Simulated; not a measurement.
# O6H6Y2, PBE: a self-consistent calculation at fixed positions

Program: an electronic-structure code (development build), plane waves with its own PAW datasets. The cell is strained, with displaced atoms. It was generated, and needn't be a real material.

## Input

Lengths are in Å, energies in eV and positions fractional. Keys for the starting density, mixing and convergence are left out.

```yaml
crystal:
  lattice:
    - [6.305543, -0.090533, -0.122789]
    - [-3.231175, 5.594988, 0.042058]
    - [-0.069504, -0.012639, 3.551369]
  atoms:
    - { symbol: O, position: [0.395118, 0.307207, 0.260584] }
    - { symbol: O, position: [0.08148, 0.393512, 0.750662] }
    - { symbol: O, position: [0.689269, 0.080602, 0.250996] }
    - { symbol: O, position: [0.614929, 0.693578, 0.755363] }
    - { symbol: O, position: [0.91172, 0.603776, 0.243235] }
    - { symbol: O, position: [0.316831, 0.913456, 0.761087] }
    - { symbol: H, position: [0.256332, 0.145445, 0.251022] }
    - { symbol: H, position: [0.116785, 0.254297, 0.74747] }
    - { symbol: H, position: [0.852304, 0.112872, 0.251086] }
    - { symbol: H, position: [0.745679, 0.857428, 0.75393] }
    - { symbol: H, position: [0.87819, 0.738792, 0.249827] }
    - { symbol: H, position: [0.144754, 0.881335, 0.757975] }
    - { symbol: "Y", position: [0.334154, 0.668538, 0.248815] }
    - { symbol: "Y", position: [0.668063, 0.3331, 0.74318] }
kpoints:
  mp_grid: { grid: [4, 3, 5], shift: [0.0, 0.5, 0.5] }
magnetization:
  spin_polarized: false
scf:
  occupations: { method: fermi_dirac }
  lower_state_search: "off"
hamiltonian:
  pseudopotentials: { kind: paw }
  xc: pbe
basis:
  ecutwfc: 420
```

## Result

- Free energy: -11209.1552 eV per cell, -800.6539 eV per atom (its zero depends on the PAW datasets)
- Energy extrapolated to zero smearing: -11209.1552 eV per cell
- Valence electrons: 64
- k-points at the start of the run: 31
- Spin: not polarised

Electrons near each atom are the smooth valence density's integral over a sphere (radii in Å: O 0.95, H 0.66, Y 1.40). The spheres may overlap, only waves up to 11 Å⁻¹ are summed, and the values aren't ionic charges.

| Atom | Electrons |
|---|---|
| O 1 | 5.87 |
| O 2 | 5.80 |
| O 3 | 5.89 |
| O 4 | 5.87 |
| O 5 | 5.84 |
| O 6 | 5.84 |
| H 7 | 1.09 |
| H 8 | 0.91 |
| H 9 | 1.15 |
| H 10 | 1.11 |
| H 11 | 0.99 |
| H 12 | 1.00 |
| Y 13 | 8.80 |
| Y 14 | 8.82 |

Long-wave Fourier components of the smooth valence density, as its integral over the cell times exp(-iG·r), in electrons:

| h k l | d, Å | Re | Im |
|---|---|---|---|
| 0 1 0 | 5.548 | -9.42 | 0.17 |
| 1 -1 0 | 5.547 | -9.93 | 0.02 |
| 1 0 0 | 5.412 | -9.74 | 0.67 |
| 0 0 1 | 3.549 | 0.19 | -0.02 |
| 1 -2 0 | 3.230 | 0.12 | 0.58 |
| 1 1 0 | 3.150 | -0.83 | -0.27 |
| 2 -1 0 | 3.150 | 0.34 | 0.64 |
| 1 -1 -1 | 3.032 | -1.48 | 0.25 |
| 1 0 -1 | 3.020 | 1.73 | -0.37 |
| 0 1 -1 | 3.001 | -0.88 | 1.06 |
| 0 1 1 | 2.979 | 1.34 | 0.91 |
| 1 -1 1 | 2.949 | 0.67 | -0.11 |
| 1 0 1 | 2.918 | -0.99 | 0.04 |
| 0 2 0 | 2.774 | -6.30 | 0.22 |

This state isn't known to be the ground state.
